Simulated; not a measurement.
# FeCo, LDA: a self-consistent calculation at fixed positions

Program: an electronic-structure code (development build), plane waves with its own PAW datasets. The cell is a known structure type with other elements put in, at an estimated volume, with no exact symmetry. It was generated, and needn't be a real material.

## Input

Lengths are in Å, energies in eV and positions fractional. Keys for the starting density, mixing and convergence are left out.

```yaml
crystal:
  lattice:
    - [2.76506414, -0.04452896, 0.00039355]
    - [-0.02014834, 2.9223652, -0.05709693]
    - [0.19588828, 0.01509153, 2.9450842]
  atoms:
    - { symbol: Fe, position: [0.03711436, 0.021574252, 0.971933184], spin: 2.71, spin_axis: [0.0, 0.0, 1.0] }
    - { symbol: Co, position: [0.514970769, 0.503842167, 0.506630597], spin: 2.03, spin_axis: [0.89105, 0.0, 0.45391] }
kpoints:
  mp_grid: { grid: [6, 6, 6], shift: [0.0, 0.0, 0.0] }
magnetization:
  noncollinear: true
  spin_orbit: false
scf:
  occupations: { method: fermi_dirac, width: 0.0825 }
hamiltonian:
  pseudopotentials: { kind: paw }
  xc: lda
basis:
  ecutwfc: 420
```

## Result

The moments were held by a constraint that the input above leaves out: spin_locking {"lock_directions": true}.

- Free energy: -9482.0449 eV per cell, -4741.0225 eV per atom (its zero depends on the PAW datasets)
- Energy extrapolated to zero smearing: -9482.0085 eV per cell
- Valence electrons: 33
- k-points at the start of the run: 112
- Spin: spinor wavefunctions
- Total spin moment of the cell: about (1.3, 0.0, 3.3) μB

Electrons near each atom are the smooth valence density's integral over a sphere (radii in Å: Fe 1.40, Co 1.39). The spheres may overlap, only waves up to 11 Å⁻¹ are summed, and the values aren't ionic charges. The spin moments are the program's own, under a smooth weight round each atom that overlaps its neighbours', so an atom can show some of a neighbour's spin and they needn't add up to the total.

| Atom | Electrons | Spin moment (x, y, z), μB |
|---|---|---|
| Fe 1 | 15.85 | 0.01, 0.00, 2.49 |
| Co 2 | 16.86 | 1.29, 0.00, 0.72 |

Long-wave Fourier components of the smooth valence density, as its integral over the cell times exp(-iG·r), in electrons:

| h k l | d, Å | Re | Im |
|---|---|---|---|
| 0 0 1 | 2.945 | -1.34 | 2.52 |
| 0 1 0 | 2.922 | -1.28 | -1.23 |
| 1 0 0 | 2.759 | -1.42 | -1.39 |
| 0 1 -1 | 2.088 | 18.1 | -2.50 |
| 1 0 1 | 2.083 | 18.4 | -1.83 |
| 0 1 1 | 2.061 | 18.3 | -0.29 |
| 1 -1 0 | 2.028 | 18.0 | -1.50 |
| 1 1 0 | 1.984 | 17.1 | -4.09 |
| 1 0 -1 | 1.950 | 16.7 | -3.72 |
| 1 -1 1 | 1.718 | -1.12 | 1.48 |
| 1 1 1 | 1.676 | -1.17 | -0.04 |
| 1 -1 -1 | 1.627 | -1.39 | -1.57 |
| 1 1 -1 | 1.617 | -2.07 | -2.81 |
| 0 0 2 | 1.472 | 12.3 | 1.41 |
